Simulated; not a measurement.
# Ho2Br2O2, r2SCAN with spin-orbit coupling: a self-consistent calculation at fixed positions

Program: an electronic-structure code (development build), plane waves with its own PAW datasets. The cell is a known structure type with other elements put in, at an estimated volume. It was generated, and needn't be a real material.

## Input

Lengths are in Å, energies in eV and positions fractional. Keys for the starting density, mixing and convergence are left out.

```yaml
crystal:
  lattice:
    - [3.960698, 0.0, 0.0]
    - [0.0, 3.960698, 0.0]
    - [0.0, 0.0, 7.603107]
  atoms:
    - { symbol: Ho, position: [0.0, 0.5, 0.1789], spin: 4, spin_axis: [0.73356, 0.40109, -0.54866] }
    - { symbol: Ho, position: [0.5, 0.0, 0.8211], spin: 4, spin_axis: [0.73356, 0.40109, -0.54866] }
    - { symbol: Br, position: [0.0, 0.5, 0.6183] }
    - { symbol: Br, position: [0.5, 0.0, 0.3817] }
    - { symbol: O, position: [0.0, 0.0, 0.0] }
    - { symbol: O, position: [0.5, 0.5, 0.0] }
kpoints:
  mp_grid: { grid: [5, 5, 3], shift: [0.0, 0.0, 0.5] }
magnetization:
  noncollinear: true
  spin_orbit: true
scf:
  occupations: { method: fermi_dirac }
hamiltonian:
  pseudopotentials: { kind: paw_fr }
  xc: r2scan
basis:
  ecutwfc: 500
```

## Result

- Free energy: -29350.0004 eV per cell, -4891.6667 eV per atom (its zero depends on the PAW datasets)
- Energy extrapolated to zero smearing: -29350.0002 eV per cell
- Valence electrons: 68
- k-points at the start of the run: 38
- Spin: spinor wavefunctions
- Total spin moment of the cell: about (5.8, 3.2, -4.3) μB

Electrons near each atom are the smooth valence density's integral over a sphere (radii in Å: Ho 1.40, Br 1.40, O 0.95). The spheres may overlap, only waves up to 11 Å⁻¹ are summed, and the values aren't ionic charges. The spin moments are the program's own, under a smooth weight round each atom that overlaps its neighbours', so an atom can show some of a neighbour's spin and they needn't add up to the total.

| Atom | Electrons | Spin moment (x, y, z), μB |
|---|---|---|
| Ho 1 | 18.60 | 2.78, 1.52, -2.08 |
| Ho 2 | 18.60 | 2.78, 1.52, -2.08 |
| Br 3 | 6.17 | 0.00, 0.00, 0.00 |
| Br 4 | 6.17 | 0.00, 0.00, 0.00 |
| O 5 | 5.66 | 0.06, 0.03, -0.04 |
| O 6 | 5.66 | 0.06, 0.03, -0.04 |

Long-wave Fourier components of the smooth valence density, as its integral over the cell times exp(-iG·r), in electrons:

| h k l | d, Å | Re | Im |
|---|---|---|---|
| 0 0 1 | 7.603 | 19.3 | 0.00 |
| 0 0 2 | 3.802 | -8.07 | 0.00 |
| 0 1 1 | 3.513 | 0.00 | 21.5 |
| 0 1 -1 | 3.513 | 0.00 | -21.5 |
| 1 0 1 | 3.513 | 0.00 | -21.5 |
| 1 0 -1 | 3.513 | 0.00 | 21.5 |
| 1 1 0 | 2.801 | -21.8 | 0.00 |
| 1 -1 0 | 2.801 | -21.8 | 0.00 |
| 0 1 2 | 2.743 | 0.00 | 24.4 |
| 0 1 -2 | 2.743 | 0.00 | -24.4 |
| 1 0 2 | 2.743 | 0.00 | -24.4 |
| 1 0 -2 | 2.743 | 0.00 | 24.4 |
| 1 1 1 | 2.628 | 0.99 | 0.00 |
| 1 1 -1 | 2.628 | 0.99 | 0.00 |

This state isn't known to be the ground state. An open f shell has many self-consistent states, and a run often ends in a higher one.
